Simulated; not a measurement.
# Mg4Ba4Ge4, r2SCAN: a self-consistent calculation at fixed positions

Program: an electronic-structure code (development build), plane waves with its own PAW datasets. The cell is disordered. It was generated, and needn't be a real material.

## Input

Lengths are in Å, energies in eV and positions fractional. Keys for the starting density, mixing and convergence are left out.

```yaml
crystal:
  lattice:
    - [7.216849, -0.937628, -0.629811]
    - [-0.033939, 7.166219, 0.632051]
    - [-0.865503, -0.078898, 6.729735]
  atoms:
    - { symbol: Mg, position: [0.728798, 0.862288, 0.743674] }
    - { symbol: Mg, position: [0.115843, 0.852842, 0.442308] }
    - { symbol: Mg, position: [0.269214, 0.034297, 0.123159] }
    - { symbol: Mg, position: [0.598177, 0.903475, 0.093368] }
    - { symbol: Ba, position: [0.93505, 0.21311, 0.244277] }
    - { symbol: Ba, position: [0.089688, 0.479667, 0.813521] }
    - { symbol: Ba, position: [0.535726, 0.295083, 0.828406] }
    - { symbol: Ba, position: [0.727962, 0.579067, 0.396421] }
    - { symbol: Ge, position: [0.323832, 0.42792, 0.236469] }
    - { symbol: Ge, position: [0.318749, 0.885688, 0.79457] }
    - { symbol: Ge, position: [0.374415, 0.624797, 0.545451] }
    - { symbol: Ge, position: [0.963351, 0.753166, 0.074741] }
kpoints:
  mp_grid: { grid: [3, 3, 3], shift: [0.0, 0.0, 0.5] }
magnetization:
  spin_polarized: false
scf:
  occupations: { method: fermi_dirac, width: 0.1096 }
  lower_state_search: "off"
hamiltonian:
  pseudopotentials: { kind: paw }
  xc: r2scan
basis:
  ecutwfc: 500
```

## Result

- Free energy: -48772.5878 eV per cell, -4064.3823 eV per atom (its zero depends on the PAW datasets)
- Energy extrapolated to zero smearing: -48772.4326 eV per cell
- Valence electrons: 136
- k-points at the start of the run: 14
- Spin: not polarised

Electrons near each atom are the smooth valence density's integral over a sphere (radii in Å: Mg 1.40, Ba 1.40, Ge 1.40). The spheres may overlap, only waves up to 11 Å⁻¹ are summed, and the values aren't ionic charges.

| Atom | Electrons |
|---|---|
| Mg 1 | 8.87 |
| Mg 2 | 9.14 |
| Mg 3 | 8.99 |
| Mg 4 | 9.06 |
| Ba 5 | 7.49 |
| Ba 6 | 7.51 |
| Ba 7 | 7.44 |
| Ba 8 | 7.55 |
| Ge 9 | 12.93 |
| Ge 10 | 12.99 |
| Ge 11 | 13.02 |
| Ge 12 | 12.92 |

Long-wave Fourier components of the smooth valence density, as the integral over the cell of the density times exp(-iG·r), in electrons:

| h k l | d, Å | Re | Im |
|---|---|---|---|
| 0 1 0 | 7.115 | 1.95 | 30.2 |
| 1 0 0 | 7.084 | -5.60 | -22.0 |
| 0 0 1 | 6.627 | 9.80 | -6.71 |
| 1 0 -1 | 5.415 | 6.19 | 16.3 |
| 1 -1 0 | 5.374 | 2.67 | -1.07 |
| 0 1 1 | 4.970 | 7.18 | 0.21 |
| 0 1 -1 | 4.736 | 28.3 | -10.9 |
| 1 1 0 | 4.728 | 1.71 | 8.10 |
| 1 -1 -1 | 4.625 | -2.90 | 7.92 |
| 1 0 1 | 4.415 | 2.01 | -6.77 |
| 1 1 -1 | 4.051 | -31.1 | 7.72 |
| 1 -1 1 | 3.833 | -7.71 | -28.3 |
| 1 1 1 | 3.675 | -20.7 | 7.00 |
| 0 2 0 | 3.557 | 3.00 | 25.0 |

This state isn't known to be the ground state.
